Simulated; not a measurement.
# CrAs2O6, PBE +U: a self-consistent calculation at fixed positions

Program: an electronic-structure code (development build), plane waves with its own PAW datasets. The cell is a known structure type with other elements put in, at an estimated volume. It was generated, and needn't be a real material.

## Input

Lengths are in Å, energies in eV and positions fractional. Keys for the starting density, mixing and convergence are left out.

```yaml
crystal:
  lattice:
    - [4.60117141, 0.0, 0.0]
    - [-2.30058521, 3.98473349, 0.0]
    - [0.0, 0.0, 4.63844304]
  atoms:
    - { symbol: Cr, position: [0.0, 0.0, 0.0] }
    - { symbol: As, position: [0.3333, 0.6667, 0.5] }
    - { symbol: As, position: [0.6667, 0.3333, 0.5] }
    - { symbol: O, position: [0.6243, 0.0, 0.2913] }
    - { symbol: O, position: [0.0, 0.6243, 0.2913] }
    - { symbol: O, position: [0.3757, 0.3757, 0.2913] }
    - { symbol: O, position: [0.0, 0.3757, 0.7087] }
    - { symbol: O, position: [0.3757, 0.0, 0.7087] }
    - { symbol: O, position: [0.6243, 0.6243, 0.7087] }
kpoints:
  mp_grid: { grid: [5, 5, 4], shift: [0.0, 0.0, 0.5] }
magnetization:
  spin_polarized: true
scf:
  occupations: { method: fermi_dirac }
hamiltonian:
  pseudopotentials: { kind: paw }
  xc: pbe
  hubbard:
    projectors: all-electron-ortho-atomic
    sites:
      - { species: Cr, l: d, u_eff: 4.59 }
      - { species: O, l: p, u_eff: 0.0 }
    v: [{ species: [Cr, O], l: [d, p], v: 0.88, r_cut: 2.633 }]
total_charge: -1
basis:
  ecutwfc: 420
```

## Result

- Free energy: -16472.4872 eV per cell, -1830.2764 eV per atom (its zero depends on the PAW datasets)
- Energy extrapolated to zero smearing: -16472.4833 eV per cell
- Valence electrons: 81
- k-points at the start of the run: 50 (the crystal's symmetry wasn't imposed)
- Spin: collinear
- Total spin moment of the cell: about 5.0 μB

Electrons near each atom are the smooth valence density's integral over a sphere (radii in Å: Cr 1.40, As 1.40, O 0.95). The spheres may overlap, only waves up to 11 Å⁻¹ are summed, and the values aren't ionic charges. The spin moments are the program's own, from other spheres that don't overlap.

| Atom | Electrons | Spin moment, μB |
|---|---|---|
| Cr 1 | 13.47 | 3.83 |
| As 2 | 17.99 | 0.02 |
| As 3 | 17.99 | 0.02 |
| O 4 | 6.02 | 0.02 |
| O 5 | 6.02 | 0.02 |
| O 6 | 6.02 | 0.02 |
| O 7 | 6.02 | 0.02 |
| O 8 | 6.02 | 0.02 |
| O 9 | 6.02 | 0.02 |

Long-wave Fourier components of the smooth valence density, as its integral over the cell times exp(-iG·r), in electrons:

| h k l | d, Å | Re | Im |
|---|---|---|---|
| 0 0 1 | 4.638 | -20.7 | 0.00 |
| 0 1 0 | 3.985 | -4.59 | 0.00 |
| 1 0 0 | 3.985 | -4.59 | 0.00 |
| 1 -1 0 | 3.985 | -4.60 | 0.00 |
| 0 1 1 | 3.023 | 20.5 | 0.00 |
| 0 1 -1 | 3.023 | 20.5 | 0.00 |
| 1 0 1 | 3.023 | 20.5 | 0.00 |
| 1 0 -1 | 3.023 | 20.5 | 0.00 |
| 1 -1 1 | 3.023 | 20.5 | 0.00 |
| 1 -1 -1 | 3.023 | 20.5 | 0.00 |
| 0 0 2 | 2.319 | 5.46 | 0.00 |
| 1 1 0 | 2.301 | 13.8 | 0.00 |
| 1 -2 0 | 2.301 | 13.8 | 0.00 |
| 2 -1 0 | 2.301 | 13.8 | 0.00 |

This state isn't known to be the ground state.
